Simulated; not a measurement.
# Mn2CuGeS4, PBE with spin-orbit coupling: a self-consistent calculation at fixed positions

Program: an electronic-structure code (development build), plane waves with its own PAW datasets. The cell is a known structure type with other elements put in, at an estimated volume. It was generated, and needn't be a real material.

## Input

Lengths are in Å, energies in eV and positions fractional. Keys for the starting density, mixing and convergence are left out.

```yaml
crystal:
  lattice:
    - [0.0, 5.428342, 0.0]
    - [5.428342, 0.0, 0.0]
    - [2.714171, 2.714171, -5.356983]
  atoms:
    - { symbol: Mn, position: [0.75, 0.25, 0.5], spin: 4.5, spin_axis: [0.41185, 0.41185, -0.81287] }
    - { symbol: Mn, position: [0.25, 0.75, 0.5], spin: -4.5, spin_axis: [0.41185, 0.41185, -0.81287] }
    - { symbol: Cu, position: [0.0, 0.0, 0.0], spin: 1, spin_axis: [0.41185, 0.41185, -0.81287] }
    - { symbol: Ge, position: [0.5, 0.5, 0.0] }
    - { symbol: S, position: [0.1345, 0.1345, 0.249] }
    - { symbol: S, position: [0.8655, 0.3835, 0.751] }
    - { symbol: S, position: [0.6165, 0.6165, 0.249] }
    - { symbol: S, position: [0.3835, 0.8655, 0.751] }
kpoints:
  mp_grid: { grid: [4, 4, 4], shift: [0.0, 0.0, 0.0] }
magnetization:
  noncollinear: true
  spin_orbit: true
scf:
  occupations: { method: fermi_dirac }
hamiltonian:
  pseudopotentials: { kind: paw_fr }
  xc: pbe
basis:
  ecutwfc: 420
```

## Result

- Free energy: -22330.0018 eV per cell, -2791.2502 eV per atom (its zero depends on the PAW datasets)
- Energy extrapolated to zero smearing: -22329.9449 eV per cell
- Valence electrons: 87
- k-points at the start of the run: 64
- Spin: spinor wavefunctions
- Total spin moment of the cell: about (-0.1, 0.1, 0.0) μB

Electrons near each atom are the smooth valence density's integral over a sphere (radii in Å: Mn 1.40, Cu 1.40, Ge 1.40, S 1.32). The spheres may overlap, only waves up to 11 Å⁻¹ are summed, and the values aren't ionic charges. The spin moments are the program's own, under a smooth weight round each atom that overlaps its neighbours', so an atom can show some of a neighbour's spin and they needn't add up to the total.

| Atom | Electrons | Spin moment (x, y, z), μB |
|---|---|---|
| Mn 1 | 14.38 | 2.41, 2.55, -0.39 |
| Mn 2 | 14.38 | -2.52, -2.44, 0.39 |
| Cu 3 | 18.50 | 0.00, 0.00, 0.00 |
| Ge 4 | 13.22 | 0.00, 0.00, 0.00 |
| S 5 | 5.51 | 0.00, 0.00, 0.00 |
| S 6 | 5.51 | 0.00, 0.00, 0.00 |
| S 7 | 5.51 | 0.00, 0.00, 0.00 |
| S 8 | 5.51 | 0.00, 0.00, 0.00 |

Long-wave Fourier components of the smooth valence density, as its integral over the cell times exp(-iG·r), in electrons:

| h k l | d, Å | Re | Im |
|---|---|---|---|
| 0 0 1 | 5.357 | 3.29 | 0.00 |
| 0 1 0 | 4.842 | 4.53 | 0.00 |
| 0 1 1 | 4.842 | 4.53 | 0.00 |
| 1 0 0 | 4.842 | 4.53 | 0.00 |
| 1 0 1 | 4.842 | 4.53 | 0.00 |
| 1 1 1 | 3.838 | 3.34 | 0.00 |
| 1 -1 0 | 3.838 | 3.34 | 0.00 |
| 1 1 0 | 3.120 | 45.8 | -11.2 |
| 1 1 2 | 3.120 | 45.8 | 11.2 |
| 1 -1 1 | 3.120 | 45.8 | -11.2 |
| 1 -1 -1 | 3.120 | 45.8 | 11.2 |
| 0 1 2 | 2.983 | 5.46 | 0.00 |
| 0 1 -1 | 2.983 | 5.46 | 0.00 |
| 1 0 2 | 2.983 | 5.46 | 0.00 |

This state isn't known to be the ground state.
